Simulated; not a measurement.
# DyK11F12, r2SCAN: a self-consistent calculation at fixed positions

Program: an electronic-structure code (development build), plane waves with its own PAW datasets. The cell is a crystal's, with a point defect. It was generated, and needn't be a real material.

## Input

Lengths are in Å, energies in eV and positions fractional. Keys for the starting density, mixing and convergence are left out.

```yaml
crystal:
  lattice:
    - [0.0, 5.39058365, 5.39058365]
    - [5.39058365, 0.0, 5.39058365]
    - [8.08587547, 8.08587547, 0.0]
  atoms:
    - { symbol: Dy, position: [0.0, 0.0, 0.0] }
    - { symbol: K, position: [0.0, 0.0, 0.333333333] }
    - { symbol: K, position: [0.0, 0.0, 0.666666667] }
    - { symbol: K, position: [0.0, 0.5, 0.0] }
    - { symbol: K, position: [0.0, 0.5, 0.333333333] }
    - { symbol: K, position: [0.0, 0.5, 0.666666667] }
    - { symbol: K, position: [0.5, 0.0, 0.0] }
    - { symbol: K, position: [0.5, 0.0, 0.333333333] }
    - { symbol: K, position: [0.5, 0.0, 0.666666667] }
    - { symbol: K, position: [0.5, 0.5, 0.0] }
    - { symbol: K, position: [0.5, 0.5, 0.333333333] }
    - { symbol: K, position: [0.5, 0.5, 0.666666667] }
    - { symbol: F, position: [0.25, 0.25, 0.166666667] }
    - { symbol: F, position: [0.25, 0.25, 0.5] }
    - { symbol: F, position: [0.261378619, 0.261378619, 0.825747587] }
    - { symbol: F, position: [0.261378619, 0.738621381, 0.174252413] }
    - { symbol: F, position: [0.25, 0.75, 0.5] }
    - { symbol: F, position: [0.261378619, 0.738621381, 0.825747587] }
    - { symbol: F, position: [0.738621381, 0.261378619, 0.174252413] }
    - { symbol: F, position: [0.75, 0.25, 0.5] }
    - { symbol: F, position: [0.738621381, 0.261378619, 0.825747587] }
    - { symbol: F, position: [0.738621381, 0.738621381, 0.174252413] }
    - { symbol: F, position: [0.75, 0.75, 0.5] }
    - { symbol: F, position: [0.75, 0.75, 0.833333333] }
kpoints:
  mp_grid: { grid: [3, 3, 2], shift: [0.5, 0.5, 0.0] }
magnetization:
  spin_polarized: true
  initial_magnetization: 4.0
scf:
  occupations: { method: gaussian, width: 0.0303 }
hamiltonian:
  pseudopotentials: { kind: paw }
  xc: r2scan
basis:
  ecutwfc: 500
total_charge: 1
```

## Result

- Free energy: -37342.4140 eV per cell, -1555.9339 eV per atom (its zero depends on the PAW datasets)
- Energy extrapolated to zero smearing: -37342.4140 eV per cell
- Valence electrons: 202
- k-points at the start of the run: 10 (the crystal's symmetry wasn't imposed)
- Spin: collinear

Electrons near each atom are the smooth valence density's integral over a sphere (radii in Å: Dy 1.40, K 1.40, F 0.96). The spheres may overlap, only waves up to 11 Å⁻¹ are summed, and the values aren't ionic charges. The spin moments are the program's own, from other spheres that don't overlap.

| Atom | Electrons | Spin moment, μB |
|---|---|---|
| Dy 1 | 17.72 | 3.99 |
| K 2 | 7.85 | 0.00 |
| K 3 | 7.85 | 0.00 |
| K 4 | 7.85 | 0.00 |
| K 5 | 7.85 | 0.00 |
| K 6 | 7.85 | 0.00 |
| K 7 | 7.85 | 0.00 |
| K 8 | 7.85 | 0.00 |
| K 9 | 7.85 | 0.00 |
| K 10 | 7.85 | 0.00 |
| K 11 | 7.87 | 0.00 |
| K 12 | 7.87 | 0.00 |
| F 13 | 6.70 | 0.00 |
| F 14 | 6.70 | 0.00 |
| F 15 | 6.70 | 0.00 |
| F 16 | 6.70 | 0.00 |
| F 17 | 6.71 | 0.00 |
| F 18 | 6.70 | 0.00 |
| F 19 | 6.70 | 0.00 |
| F 20 | 6.71 | 0.00 |
| F 21 | 6.70 | 0.00 |
| F 22 | 6.70 | 0.00 |
| F 23 | 6.70 | 0.00 |
| F 24 | 6.70 | 0.00 |

Long-wave Fourier components of the smooth valence density, as its integral over the cell times exp(-iG·r), in electrons:

| h k l | d, Å | Re | Im |
|---|---|---|---|
| 0 0 1 | 9.337 | 8.29 | 0.00 |
| 1 1 1 | 6.602 | 7.47 | 0.00 |
| 0 1 0 | 6.224 | 6.72 | 0.00 |
| 1 0 0 | 6.224 | 6.72 | 0.00 |
| 0 1 1 | 6.224 | 8.56 | 0.00 |
| 1 0 1 | 6.224 | 8.56 | 0.00 |
| 1 1 0 | 5.391 | 9.49 | 0.00 |
| 1 1 2 | 5.391 | 6.72 | 0.00 |
| 0 0 2 | 4.668 | 6.05 | 0.00 |
| 1 0 -1 | 4.529 | 7.55 | 0.00 |
| 0 1 -1 | 4.529 | 7.55 | 0.00 |
| 0 1 2 | 4.529 | 9.86 | 0.00 |
| 1 0 2 | 4.529 | 9.86 | 0.00 |
| 1 -1 0 | 3.812 | 8.89 | 0.00 |

This state isn't known to be the ground state. An open f shell has many self-consistent states, and a run often ends in a higher one.
